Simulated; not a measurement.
# Cm2O2, PBE: a self-consistent calculation at fixed positions

Program: an electronic-structure code (development build), plane waves with its own PAW datasets. The cell is disordered. It was generated, and needn't be a real material.

## Input

Lengths are in Å, energies in eV and positions fractional. Keys for the starting density, mixing and convergence are left out.

```yaml
crystal:
  lattice:
    - [4.276046, -0.947181, -0.463094]
    - [-0.021089, 3.879765, -0.089105]
    - [0.137094, 0.875065, 4.174845]
  atoms:
    - { symbol: Cm, position: [0.806424, 0.275733, 0.791568] }
    - { symbol: Cm, position: [0.160076, 0.937513, 0.391829] }
    - { symbol: O, position: [0.503994, 0.458763, 0.144077] }
    - { symbol: O, position: [0.355052, 0.822942, 0.935557] }
kpoints:
  mp_grid: { grid: [4, 5, 4], shift: [0.0, 0.5, 0.5] }
magnetization:
  spin_polarized: false
scf:
  occupations: { method: gaussian, width: 0.0415 }
  lower_state_search: "off"
hamiltonian:
  pseudopotentials: { kind: paw }
  xc: pbe
basis:
  ecutwfc: 420
```

## Result

- Free energy: -33514.6893 eV per cell, -8378.6723 eV per atom (its zero depends on the PAW datasets)
- Energy extrapolated to zero smearing: -33514.6754 eV per cell
- Valence electrons: 48
- k-points at the start of the run: 40
- Spin: not polarised

Electrons near each atom are the smooth valence density's integral over a sphere (radii in Å: Cm 1.40, O 0.95). The spheres may overlap, only waves up to 11 Å⁻¹ are summed, and the values aren't ionic charges.

| Atom | Electrons |
|---|---|
| Cm 1 | 15.62 |
| Cm 2 | 15.67 |
| O 3 | 5.51 |
| O 4 | 5.58 |

Long-wave Fourier components of the smooth valence density, as the integral over the cell of the density times exp(-iG·r), in electrons:

| h k l | d, Å | Re | Im |
|---|---|---|---|
| 1 0 0 | 4.285 | 3.04 | -2.75 |
| 0 0 1 | 4.183 | 1.28 | 2.25 |
| 0 1 0 | 3.737 | 6.43 | -3.99 |
| 1 -1 0 | 3.148 | -8.29 | -8.46 |
| 1 0 -1 | 3.119 | 4.17 | 3.27 |
| 0 1 1 | 3.043 | 0.90 | -5.48 |
| 1 0 1 | 2.881 | -20.0 | 7.62 |
| 1 -1 -1 | 2.790 | 3.70 | 21.5 |
| 0 1 -1 | 2.587 | -14.3 | 0.34 |
| 1 1 0 | 2.572 | 19.2 | -11.3 |
| 1 -1 1 | 2.309 | -10.5 | -5.85 |
| 1 1 1 | 2.256 | 3.35 | -0.11 |
| 2 0 0 | 2.142 | -4.72 | 1.42 |
| 1 1 -1 | 2.131 | -1.73 | -0.36 |

This state isn't known to be the ground state. Spin polarisation was switched off, and a magnetic state may lie much lower.
